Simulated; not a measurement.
# Pr2O2I2, HSE06: a self-consistent calculation at fixed positions

Program: an electronic-structure code (development build), plane waves with its own PAW datasets. The cell is a known structure type with other elements put in, at an estimated volume. It was generated, and needn't be a real material.

## Input

Lengths are in Å, energies in eV and positions fractional. Keys for the starting density, mixing and convergence are left out.

```yaml
crystal:
  lattice:
    - [4.255072, 0.0, 0.0]
    - [0.0, 4.255072, 0.0]
    - [0.0, 0.0, 7.812002]
  atoms:
    - { symbol: Pr, position: [0.25, 0.25, 0.15763] }
    - { symbol: Pr, position: [0.75, 0.75, 0.84237] }
    - { symbol: O, position: [0.75, 0.25, 0.0] }
    - { symbol: O, position: [0.25, 0.75, 0.0] }
    - { symbol: I, position: [0.25, 0.25, 0.64087] }
    - { symbol: I, position: [0.75, 0.75, 0.35913] }
kpoints:
  mp_grid: { grid: [3, 3, 1], shift: [0, 0, 0] }
magnetization:
  spin_polarized: false
scf:
  occupations: { method: methfessel_paxton, width: 0.0124 }
hamiltonian:
  pseudopotentials: { kind: paw }
  xc: hse06
basis:
  ecutwfc: 420
```

## Result

The hybrid ran on the mesh above. Its free energy and density were then corrected to a 4×4×3 mesh, by adding the change that a PBE run showed between the two meshes.

- Free energy: -30053.1808 eV per cell, -5008.8635 eV per atom (its zero depends on the PAW datasets)
- Valence electrons: 72
- Spin: not polarised

Electrons near each atom are the smooth valence density's integral over a sphere (radii in Å: Pr 1.40, O 0.95, I 1.40). The spheres may overlap, only waves up to 11 Å⁻¹ are summed, and the values aren't ionic charges.

| Atom | Electrons |
|---|---|
| Pr 1 | 10.28 |
| Pr 2 | 10.28 |
| O 3 | 5.67 |
| O 4 | 5.67 |
| I 5 | 15.19 |
| I 6 | 15.19 |

Long-wave Fourier components of the smooth valence density, as its integral over the cell times exp(-iG·r), in electrons:

| h k l | d, Å | Re | Im |
|---|---|---|---|
| 0 0 1 | 7.812 | 4.18 | 0.00 |
| 0 0 2 | 3.906 | -0.39 | 0.00 |
| 0 1 1 | 3.737 | 6.53 | 0.00 |
| 0 1 -1 | 3.737 | -6.53 | 0.00 |
| 1 0 1 | 3.737 | 6.50 | 0.00 |
| 1 0 -1 | 3.737 | -6.50 | 0.00 |
| 1 1 0 | 3.009 | -22.3 | 0.00 |
| 1 -1 0 | 3.009 | 22.3 | 0.00 |
| 0 1 2 | 2.877 | -28.8 | 0.00 |
| 0 1 -2 | 2.877 | 28.8 | 0.00 |
| 1 0 2 | 2.877 | -28.8 | 0.00 |
| 1 0 -2 | 2.877 | 28.8 | 0.00 |
| 1 1 1 | 2.808 | 15.3 | 0.00 |
| 1 1 -1 | 2.808 | 15.3 | 0.00 |

A later search on this cell and these settings reached a state 118 meV per atom lower, so the state above isn't the ground state.
